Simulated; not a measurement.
# CSr2B2Zr, r2SCAN: a self-consistent calculation at fixed positions

Program: an electronic-structure code (development build), plane waves with its own PAW datasets. The cell is a known structure type with other elements put in, at an estimated volume. It was generated, and needn't be a real material.

## Input

Lengths are in Å, energies in eV and positions fractional. Keys for the starting density, mixing and convergence are left out.

```yaml
crystal:
  lattice:
    - [0.0, 4.219152, 0.0]
    - [4.219152, 0.0, 0.0]
    - [2.109576, 2.109576, -5.586012]
  atoms:
    - { symbol: C, position: [0.0, 0.0, 0.0] }
    - { symbol: Sr, position: [0.75, 0.25, 0.5] }
    - { symbol: Sr, position: [0.25, 0.75, 0.5] }
    - { symbol: B, position: [0.14772, 0.14772, 0.70456] }
    - { symbol: B, position: [0.85228, 0.85228, 0.29544] }
    - { symbol: Zr, position: [0.5, 0.5, 0.0] }
kpoints:
  mp_grid: { grid: [5, 5, 3], shift: [0.0, 0.0, 0.0] }
magnetization:
  spin_polarized: false
scf:
  occupations: { method: cold, width: 0.0382 }
  lower_state_search: "off"
hamiltonian:
  pseudopotentials: { kind: paw }
  xc: r2scan
basis:
  ecutwfc: 500
```

## Result

- Free energy: -11861.2609 eV per cell, -1976.8768 eV per atom (its zero depends on the PAW datasets)
- Energy extrapolated to zero smearing: -11861.2604 eV per cell
- Valence electrons: 42
- k-points at the start of the run: 24
- Spin: not polarised

Electrons near each atom are the smooth valence density's integral over a sphere (radii in Å: C 1.06, Sr 1.40, B 1.15, Zr 1.40). The spheres may overlap, only waves up to 11 Å⁻¹ are summed, and the values aren't ionic charges.

| Atom | Electrons |
|---|---|
| C 1 | 3.68 |
| Sr 2 | 8.60 |
| Sr 3 | 8.60 |
| B 4 | 3.04 |
| B 5 | 3.04 |
| Zr 6 | 9.77 |

Long-wave Fourier components of the smooth valence density, as its integral over the cell times exp(-iG·r), in electrons:

| h k l | d, Å | Re | Im |
|---|---|---|---|
| 0 0 1 | 5.586 | -4.14 | 0.00 |
| 0 1 0 | 3.947 | -2.34 | 0.00 |
| 0 1 1 | 3.947 | -2.34 | 0.00 |
| 1 0 0 | 3.947 | -2.34 | 0.00 |
| 1 0 1 | 3.947 | -2.34 | 0.00 |
| 1 1 1 | 2.983 | 1.97 | 0.00 |
| 1 -1 0 | 2.983 | 1.95 | 0.00 |
| 0 0 2 | 2.793 | 13.7 | 0.00 |
| 0 1 2 | 2.792 | -5.56 | 0.00 |
| 0 1 -1 | 2.792 | -5.57 | 0.00 |
| 1 0 2 | 2.792 | -5.56 | 0.00 |
| 1 0 -1 | 2.792 | -5.57 | 0.00 |
| 1 1 0 | 2.632 | 14.0 | 0.00 |
| 1 1 2 | 2.632 | 14.0 | 0.00 |

This state isn't known to be the ground state.
